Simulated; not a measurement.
# CrKF3, r2SCAN with spin-orbit coupling: a self-consistent calculation at fixed positions

Program: an electronic-structure code (development build), plane waves with its own PAW datasets. The cell is a known structure type with other elements put in, at an estimated volume. It was generated, and needn't be a real material.

## Input

Lengths are in Å, energies in eV and positions fractional. Keys for the starting density, mixing and convergence are left out.

```yaml
crystal:
  lattice:
    - [4.133727, 0.0, 0.0]
    - [0.0, 4.133727, 0.0]
    - [0.0, 0.0, 4.133727]
  atoms:
    - { symbol: Cr, position: [0.0, 0.0, 0.0], spin: 3, spin_axis: [0.0, 0.0, 1.0] }
    - { symbol: K, position: [0.5, 0.5, 0.5] }
    - { symbol: F, position: [0.5, 0.0, 0.0] }
    - { symbol: F, position: [0.0, 0.5, 0.0] }
    - { symbol: F, position: [0.0, 0.0, 0.5] }
kpoints:
  mp_grid: { grid: [4, 4, 4], shift: [0.5, 0.5, 0.5] }
magnetization:
  noncollinear: true
  spin_orbit: true
scf:
  occupations: { method: fermi_dirac }
hamiltonian:
  pseudopotentials: { kind: paw_fr }
  xc: r2scan
basis:
  ecutwfc: 500
```

## Result

- Free energy: -7358.4552 eV per cell, -1471.6910 eV per atom (its zero depends on the PAW datasets)
- Energy extrapolated to zero smearing: -7358.4418 eV per cell
- Valence electrons: 44
- k-points at the start of the run: 6
- Spin: spinor wavefunctions
- Total spin moment of the cell: about (0.0, 0.0, 4.0) μB

Electrons near each atom are the smooth valence density's integral over a sphere (radii in Å: Cr 1.40, K 1.40, F 0.96). The spheres may overlap, only waves up to 11 Å⁻¹ are summed, and the values aren't ionic charges. The spin moments are the program's own, under a smooth weight round each atom that overlaps its neighbours', so an atom can show some of a neighbour's spin and they needn't add up to the total.

| Atom | Electrons | Spin moment (x, y, z), μB |
|---|---|---|
| Cr 1 | 13.38 | 0.00, 0.00, 3.43 |
| K 2 | 7.82 | 0.00, 0.00, 0.00 |
| F 3 | 6.76 | 0.00, 0.00, 0.28 |
| F 4 | 6.76 | 0.00, 0.00, 0.28 |
| F 5 | 6.76 | 0.00, 0.00, 0.28 |

Long-wave Fourier components of the smooth valence density, as its integral over the cell times exp(-iG·r), in electrons:

| h k l | d, Å | Re | Im |
|---|---|---|---|
| 0 0 1 | 4.134 | 10.9 | 0.00 |
| 0 1 0 | 4.134 | 10.9 | 0.00 |
| 1 0 0 | 4.134 | 10.9 | 0.00 |
| 0 1 1 | 2.923 | 8.71 | 0.00 |
| 0 1 -1 | 2.923 | 8.71 | 0.00 |
| 1 0 1 | 2.923 | 8.71 | 0.00 |
| 1 0 -1 | 2.923 | 8.71 | 0.00 |
| 1 1 0 | 2.923 | 8.71 | 0.00 |
| 1 -1 0 | 2.923 | 8.71 | 0.00 |
| 1 1 1 | 2.387 | -10.1 | 0.00 |
| 1 1 -1 | 2.387 | -10.1 | 0.00 |
| 1 -1 1 | 2.387 | -10.1 | 0.00 |
| 1 -1 -1 | 2.387 | -10.1 | 0.00 |
| 0 0 2 | 2.067 | 22.6 | 0.00 |

This state isn't known to be the ground state.
